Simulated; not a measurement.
# Os4S8, PBE: a self-consistent calculation at fixed positions

Program: an electronic-structure code (development build), plane waves with its own PAW datasets. The cell is a known structure type with other elements put in, then strained and with its atoms displaced. It was generated, and needn't be a real material.

## Input

Lengths are in Å, energies in eV and positions fractional. Keys for the starting density, mixing and convergence are left out.

```yaml
crystal:
  lattice:
    - [5.68648, -0.000258, 0.029899]
    - [-0.000258, 5.60434, 0.007862]
    - [0.029899, 0.007862, 5.681283]
  atoms:
    - { symbol: Os, position: [0.007786, 0.001302, 0.986979] }
    - { symbol: Os, position: [0.489552, 0.003453, 0.498144] }
    - { symbol: Os, position: [0.498069, 0.506479, 0.996034] }
    - { symbol: Os, position: [0.00413, 0.504255, 0.50404] }
    - { symbol: S, position: [0.378951, 0.384377, 0.382713] }
    - { symbol: S, position: [0.122133, 0.626105, 0.880646] }
    - { symbol: S, position: [0.884648, 0.118357, 0.624152] }
    - { symbol: S, position: [0.617205, 0.876327, 0.120389] }
    - { symbol: S, position: [0.620995, 0.621805, 0.619037] }
    - { symbol: S, position: [0.886538, 0.382693, 0.120177] }
    - { symbol: S, position: [0.122885, 0.895907, 0.375818] }
    - { symbol: S, position: [0.372477, 0.115815, 0.87457] }
kpoints:
  mp_grid: { grid: [3, 3, 3], shift: [0.5, 0.0, 0.5] }
magnetization:
  spin_polarized: false
scf:
  occupations: { method: fermi_dirac }
  lower_state_search: "off"
hamiltonian:
  pseudopotentials: { kind: paw }
  xc: pbe
basis:
  ecutwfc: 420
```

## Result

- Free energy: -52758.7433 eV per cell, -4396.5619 eV per atom (its zero depends on the PAW datasets)
- Energy extrapolated to zero smearing: -52758.7260 eV per cell
- Valence electrons: 112
- k-points at the start of the run: 14
- Spin: not polarised

Electrons near each atom are the smooth valence density's integral over a sphere (radii in Å: Os 1.40, S 1.32). The spheres may overlap, only waves up to 11 Å⁻¹ are summed, and the values aren't ionic charges.

| Atom | Electrons |
|---|---|
| Os 1 | 15.35 |
| Os 2 | 15.27 |
| Os 3 | 15.22 |
| Os 4 | 15.20 |
| S 5 | 5.67 |
| S 6 | 5.72 |
| S 7 | 5.66 |
| S 8 | 5.62 |
| S 9 | 5.65 |
| S 10 | 5.58 |
| S 11 | 5.67 |
| S 12 | 5.71 |

Long-wave Fourier components of the smooth valence density, as the integral over the cell of the density times exp(-iG·r), in electrons:

| h k l | d, Å | Re | Im |
|---|---|---|---|
| 1 0 0 | 5.686 | 0.25 | -2.65 |
| 0 0 1 | 5.681 | -0.06 | 1.76 |
| 0 1 0 | 5.604 | 0.36 | 0.68 |
| 1 0 1 | 4.040 | 0.27 | 1.40 |
| 1 0 -1 | 3.998 | 0.14 | -0.81 |
| 0 1 1 | 3.995 | -0.10 | 1.09 |
| 1 -1 0 | 3.992 | 0.56 | -0.72 |
| 1 1 0 | 3.991 | -0.04 | -1.81 |
| 0 1 -1 | 3.984 | -0.03 | 0.33 |
| 1 1 1 | 3.280 | 30.5 | 0.14 |
| 1 -1 1 | 3.274 | 30.4 | 1.89 |
| 1 -1 -1 | 3.258 | 29.9 | 0.05 |
| 1 1 -1 | 3.252 | 30.6 | -1.90 |
| 2 0 0 | 2.843 | 35.4 | 0.03 |

This state isn't known to be the ground state.
